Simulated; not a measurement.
# Tm2SO2, PBE: a self-consistent calculation at fixed positions

Program: an electronic-structure code (development build), plane waves with its own PAW datasets. The cell is strained, with displaced atoms. It was generated, and needn't be a real material.

## Input

Lengths are in Å, energies in eV and positions fractional. Keys for the starting density, mixing and convergence are left out.

```yaml
crystal:
  lattice:
    - [3.606271, 0.081704, -0.012593]
    - [-1.732378, 3.210587, -0.02316]
    - [-0.021974, -0.059349, 6.710461]
  atoms:
    - { symbol: Tm, position: [0.331963, 0.705167, 0.297566] }
    - { symbol: Tm, position: [0.633347, 0.350822, 0.740889] }
    - { symbol: S, position: [0.031669, 0.991824, 0.016864] }
    - { symbol: O, position: [0.337509, 0.690156, 0.627899] }
    - { symbol: O, position: [0.65296, 0.361124, 0.363003] }
kpoints:
  mp_grid: { grid: [6, 6, 3], shift: [0.0, 0.5, 0.0] }
magnetization:
  spin_polarized: false
scf:
  occupations: { method: fermi_dirac }
  lower_state_search: "off"
hamiltonian:
  pseudopotentials: { kind: paw }
  xc: pbe
basis:
  ecutwfc: 420
```

## Result

- Free energy: -27867.6128 eV per cell, -5573.5226 eV per atom (its zero depends on the PAW datasets)
- Energy extrapolated to zero smearing: -27867.2262 eV per cell
- Valence electrons: 64
- k-points at the start of the run: 54
- Spin: not polarised

Electrons near each atom are the smooth valence density's integral over a sphere (radii in Å: Tm 1.40, S 1.32, O 0.95). The spheres may overlap, only waves up to 11 Å⁻¹ are summed, and the values aren't ionic charges.

| Atom | Electrons |
|---|---|
| Tm 1 | 21.16 |
| Tm 2 | 20.99 |
| S 3 | 5.42 |
| O 4 | 5.72 |
| O 5 | 5.73 |

Long-wave Fourier components of the smooth valence density, as the integral over the cell of the density times exp(-iG·r), in electrons:

| h k l | d, Å | Re | Im |
|---|---|---|---|
| 0 0 1 | 6.710 | -9.89 | 0.11 |
| 0 0 2 | 3.355 | -28.2 | 6.78 |
| 0 1 0 | 3.249 | -16.1 | 3.49 |
| 1 0 0 | 3.212 | -21.3 | -2.82 |
| 1 -1 0 | 3.094 | -15.7 | -5.74 |
| 0 1 -1 | 2.944 | -13.7 | 0.13 |
| 1 0 -1 | 2.914 | 27.5 | 6.11 |
| 0 1 1 | 2.904 | 28.3 | -8.46 |
| 1 0 1 | 2.881 | -10.2 | -0.01 |
| 1 -1 1 | 2.813 | 27.5 | 3.17 |
| 1 -1 -1 | 2.806 | -11.2 | -8.37 |
| 0 1 -2 | 2.355 | 14.9 | 2.98 |
| 1 0 -2 | 2.337 | 14.6 | 2.22 |
| 0 1 2 | 2.313 | 10.4 | -1.97 |

This state isn't known to be the ground state. Spin polarisation was switched off, and a magnetic state may lie much lower.
